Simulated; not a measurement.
# NLa, PBE: a self-consistent calculation at fixed positions

Program: an electronic-structure code (development build), plane waves with its own PAW datasets. The cell is a known structure type with other elements put in, at an estimated volume. It was generated, and needn't be a real material.

## Input

Lengths are in Å, energies in eV and positions fractional. Keys for the starting density, mixing and convergence are left out.

```yaml
crystal:
  lattice:
    - [0.0, 2.600093, 2.600093]
    - [2.600093, 0.0, 2.600093]
    - [2.600093, 2.600093, 0.0]
  atoms:
    - { symbol: "N", position: [0.0, 0.0, 0.0] }
    - { symbol: La, position: [0.5, 0.5, 0.5] }
kpoints:
  mp_grid: { grid: [6, 6, 6], shift: [0.0, 0.0, 0.0] }
magnetization:
  spin_polarized: false
scf:
  occupations: { method: fermi_dirac, width: 0.0749 }
  lower_state_search: "off"
hamiltonian:
  pseudopotentials: { kind: paw }
  xc: pbe
basis:
  ecutwfc: 420
```

## Result

- Free energy: -6636.5927 eV per cell, -3318.2964 eV per atom (its zero depends on the PAW datasets)
- Energy extrapolated to zero smearing: -6636.5899 eV per cell
- Valence electrons: 16
- k-points at the start of the run: 16
- Spin: not polarised

Electrons near each atom are the smooth valence density's integral over a sphere (radii in Å: N 1.02, La 1.40). The spheres may overlap, only waves up to 11 Å⁻¹ are summed, and the values aren't ionic charges.

| Atom | Electrons |
|---|---|
| N 1 | 4.77 |
| La 2 | 8.32 |

Long-wave Fourier components of the smooth valence density, as its integral over the cell times exp(-iG·r), in electrons:

| h k l | d, Å | Re | Im |
|---|---|---|---|
| 0 0 1 | 3.002 | -0.53 | 0.00 |
| 0 1 0 | 3.002 | -0.53 | 0.00 |
| 1 0 0 | 3.002 | -0.53 | 0.00 |
| 1 1 1 | 3.002 | -0.53 | 0.00 |
| 0 1 1 | 2.600 | 6.19 | 0.00 |
| 1 0 1 | 2.600 | 6.19 | 0.00 |
| 1 1 0 | 2.600 | 6.19 | 0.00 |
| 1 2 1 | 1.839 | 2.63 | 0.00 |
| 2 1 1 | 1.839 | 2.63 | 0.00 |
| 0 1 -1 | 1.839 | 2.63 | 0.00 |
| 1 0 -1 | 1.839 | 2.63 | 0.00 |
| 1 1 2 | 1.839 | 2.63 | 0.00 |
| 1 -1 0 | 1.839 | 2.63 | 0.00 |
| 0 1 2 | 1.568 | 0.82 | 0.00 |

This state isn't known to be the ground state.
